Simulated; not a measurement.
# O8Al4Ca, a composed functional: a self-consistent calculation at fixed positions

Program: an electronic-structure code (development build), plane waves with its own PAW datasets. The cell is a crystal's, with a point defect. It was generated, and needn't be a real material.

## Input

Lengths are in Å, energies in eV and positions fractional. Keys for the starting density, mixing and convergence are left out.

```yaml
crystal:
  lattice:
    - [5.66872, -0.010542, -0.025673]
    - [-0.007139, 3.862, 0.009662]
    - [-1.450003, 0.020401, 7.036031]
  atoms:
    - { symbol: O, position: [0.646144, 0.241146, 0.086909] }
    - { symbol: O, position: [0.343838, 0.857351, 0.912663] }
    - { symbol: O, position: [0.140927, 0.270891, 0.078318] }
    - { symbol: O, position: [0.803101, 0.706551, 0.893629] }
    - { symbol: Al, position: [0.366661, 0.249864, 0.897627] }
    - { symbol: Al, position: [0.616521, 0.715401, 0.096159] }
    - { symbol: Ca, position: [0.747834, 0.249778, 0.4397] }
    - { symbol: O, position: [0.460841, 0.238623, 0.713647] }
    - { symbol: O, position: [0.475203, 0.681902, 0.321353] }
    - { symbol: O, position: [0.03233, 0.233944, 0.670073] }
    - { symbol: O, position: [0.977709, 0.702736, 0.317638] }
    - { symbol: Al, position: [0.838181, 0.134409, 0.881045] }
    - { symbol: Al, position: [0.14592, 0.793353, 0.155977] }
kpoints:
  mp_grid: { grid: [3, 5, 3], shift: [0.0, 0.5, 0.5] }
magnetization:
  spin_polarized: false
scf:
  occupations: { method: fermi_dirac }
  lower_state_search: "off"
hamiltonian:
  pseudopotentials: { kind: paw }
  xc: { exchange: r2scan, correlation: pbesol }
total_charge: -1
basis:
  ecutwfc: 500
```

## Result

- Free energy: -8557.2931 eV per cell, -658.2533 eV per atom (its zero depends on the PAW datasets)
- Energy extrapolated to zero smearing: -8557.2007 eV per cell
- Valence electrons: 71
- k-points at the start of the run: 23
- Spin: not polarised

Electrons near each atom are the smooth valence density's integral over a sphere (radii in Å: O 0.95, Al 1.40, Ca 1.40). The spheres may overlap, only waves up to 11 Å⁻¹ are summed, and the values aren't ionic charges.

| Atom | Electrons |
|---|---|
| O 1 | 5.96 |
| O 2 | 5.99 |
| O 3 | 5.85 |
| O 4 | 5.89 |
| Al 5 | 6.01 |
| Al 6 | 3.50 |
| Ca 7 | 8.65 |
| O 8 | 5.79 |
| O 9 | 5.74 |
| O 10 | 5.63 |
| O 11 | 5.79 |
| Al 12 | 3.36 |
| Al 13 | 3.35 |

Long-wave Fourier components of the smooth valence density, as its integral over the cell times exp(-iG·r), in electrons:

| h k l | d, Å | Re | Im |
|---|---|---|---|
| 0 0 1 | 7.029 | 8.37 | -2.35 |
| 1 0 0 | 5.547 | -1.67 | 5.98 |
| 1 0 -1 | 4.870 | -6.75 | -4.60 |
| 1 0 1 | 3.974 | 1.20 | -6.13 |
| 0 1 0 | 3.862 | -0.65 | -8.30 |
| 0 0 2 | 3.515 | -0.33 | 6.51 |
| 0 1 1 | 3.392 | 9.72 | 8.99 |
| 0 1 -1 | 3.378 | -4.07 | -1.39 |
| 1 0 -2 | 3.292 | 6.68 | 8.01 |
| 1 -1 0 | 3.173 | -4.33 | -2.70 |
| 1 1 0 | 3.166 | 1.12 | -3.19 |
| 1 -1 -1 | 3.034 | 0.90 | -6.87 |
| 1 1 -1 | 3.018 | -10.2 | 4.55 |
| 2 0 -1 | 2.783 | -0.34 | -1.90 |

This state isn't known to be the ground state.
